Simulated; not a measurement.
# Al4C3, PBE: a self-consistent calculation at fixed positions

Program: an electronic-structure code (development build), plane waves with its own PAW datasets. The cell is strained, with displaced atoms. It was generated, and needn't be a real material.

## Input

Lengths are in Å, energies in eV and positions fractional. Keys for the starting density, mixing and convergence are left out.

```yaml
crystal:
  lattice:
    - [3.291733, -0.018502, -0.03389]
    - [-1.661889, 2.895731, -0.032601]
    - [-1.735975, 0.828312, 8.449866]
  atoms:
    - { symbol: Al, position: [0.150934, 0.906787, 0.382265], spin: 0.1429 }
    - { symbol: Al, position: [0.812463, 0.097157, 0.601551], spin: 0.1429 }
    - { symbol: C, position: [0.257843, 0.778806, 0.65541], spin: 0.1429 }
    - { symbol: C, position: [0.777913, 0.245629, 0.35513], spin: 0.1429 }
    - { symbol: Al, position: [0.339374, 0.687807, 0.885366], spin: 0.1429 }
    - { symbol: Al, position: [0.709012, 0.317081, 0.110595], spin: 0.1429 }
    - { symbol: C, position: [0.939678, 0.969709, 0.995896], spin: 0.1429 }
kpoints:
  mp_grid: { grid: [6, 6, 2], shift: [0.5, 0.5, 0.5] }
magnetization:
  spin_polarized: true
scf:
  occupations: { method: fermi_dirac, width: 0.0348 }
hamiltonian:
  pseudopotentials: { kind: paw }
  xc: pbe
basis:
  ecutwfc: 420
total_charge: -1.0
```

## Result

- Free energy: -2891.6463 eV per cell, -413.0923 eV per atom (its zero depends on the PAW datasets)
- Energy extrapolated to zero smearing: -2891.6441 eV per cell
- Valence electrons: 25
- k-points at the start of the run: 36
- Spin: collinear, with every site's spin moment under 0.01 μB

Electrons near each atom are the smooth valence density's integral over a sphere (radii in Å: Al 1.40, C 1.06). The spheres may overlap, only waves up to 11 Å⁻¹ are summed, and the values aren't ionic charges.

| Atom | Electrons |
|---|---|
| Al 1 | 3.28 |
| Al 2 | 3.40 |
| C 3 | 4.19 |
| C 4 | 4.21 |
| Al 5 | 3.04 |
| Al 6 | 2.75 |
| C 7 | 4.02 |

Long-wave Fourier components of the smooth valence density, as its integral over the cell times exp(-iG·r), in electrons:

| h k l | d, Å | Re | Im |
|---|---|---|---|
| 0 0 1 | 8.444 | -0.76 | 0.12 |
| 0 0 2 | 4.222 | 2.03 | 0.31 |
| 0 1 0 | 2.878 | 3.21 | 0.45 |
| 1 -1 -1 | 2.855 | 5.05 | 0.46 |
| 1 0 0 | 2.816 | 2.37 | 0.93 |
| 0 0 3 | 2.815 | 6.87 | -0.25 |
| 1 -1 0 | 2.801 | -2.97 | 0.73 |
| 1 0 -1 | 2.796 | -2.29 | 1.33 |
| 0 1 1 | 2.792 | -2.69 | 1.01 |
| 0 1 -1 | 2.660 | 4.99 | 0.23 |
| 1 -1 -2 | 2.618 | 3.84 | 0.29 |
| 1 0 1 | 2.562 | 4.78 | 0.27 |
| 1 0 -2 | 2.518 | 5.20 | 0.56 |
| 1 -1 1 | 2.498 | 4.42 | 0.26 |

This state isn't known to be the ground state.
